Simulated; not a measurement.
# Ge2Mn2Ti2, a composed functional: a self-consistent calculation at fixed positions

Program: an electronic-structure code (development build), plane waves with its own PAW datasets. The cell is a known structure type with other elements put in, at an estimated volume. It was generated, and needn't be a real material.

## Input

Lengths are in Å, energies in eV and positions fractional. Keys for the starting density, mixing and convergence are left out.

```yaml
crystal:
  lattice:
    - [3.697459, 0.0, 0.0]
    - [0.0, 3.697459, 0.0]
    - [0.0, 0.0, 6.959327]
  atoms:
    - { symbol: Ge, position: [0.25, 0.25, 0.253] }
    - { symbol: Ge, position: [0.75, 0.75, 0.747] }
    - { symbol: Mn, position: [0.25, 0.25, 0.658] }
    - { symbol: Mn, position: [0.75, 0.75, 0.342] }
    - { symbol: Ti, position: [0.75, 0.25, 0.0] }
    - { symbol: Ti, position: [0.25, 0.75, 0.0] }
kpoints:
  mp_grid: { grid: [5, 5, 3], shift: [0.5, 0.5, 0.0] }
magnetization:
  spin_polarized: false
scf:
  occupations: { method: fermi_dirac }
  lower_state_search: "off"
hamiltonian:
  pseudopotentials: { kind: paw }
  xc: { exchange: r2scan, correlation: pbesol }
basis:
  ecutwfc: 500
```

## Result

- Free energy: -21445.3082 eV per cell, -3574.2180 eV per atom (its zero depends on the PAW datasets)
- Energy extrapolated to zero smearing: -21445.1300 eV per cell
- Valence electrons: 82
- k-points at the start of the run: 12
- Spin: not polarised

Electrons near each atom are the smooth valence density's integral over a sphere (radii in Å: Ge 1.40, Mn 1.40, Ti 1.40). The spheres may overlap, only waves up to 11 Å⁻¹ are summed, and the values aren't ionic charges.

| Atom | Electrons |
|---|---|
| Ge 1 | 13.34 |
| Ge 2 | 13.34 |
| Mn 3 | 14.17 |
| Mn 4 | 14.17 |
| Ti 5 | 11.31 |
| Ti 6 | 11.31 |

Long-wave Fourier components of the smooth valence density, as the integral over the cell of the density times exp(-iG·r), in electrons:

| h k l | d, Å | Re | Im |
|---|---|---|---|
| 0 0 1 | 6.959 | 5.93 | 0.00 |
| 0 0 2 | 3.480 | -13.8 | 0.00 |
| 0 1 1 | 3.265 | -1.99 | 0.00 |
| 0 1 -1 | 3.265 | 1.99 | 0.00 |
| 1 0 1 | 3.265 | -1.99 | 0.00 |
| 1 0 -1 | 3.265 | 1.99 | 0.00 |
| 1 1 0 | 2.615 | -23.9 | 0.00 |
| 1 -1 0 | 2.615 | 23.9 | 0.00 |
| 0 1 2 | 2.534 | -16.2 | 0.00 |
| 0 1 -2 | 2.534 | 16.2 | 0.00 |
| 1 0 2 | 2.534 | -16.2 | 0.00 |
| 1 0 -2 | 2.534 | 16.2 | 0.00 |
| 1 1 1 | 2.447 | 22.1 | 0.00 |
| 1 1 -1 | 2.447 | 22.1 | 0.00 |

This state isn't known to be the ground state. Spin polarisation was switched off, and a magnetic state may lie much lower.
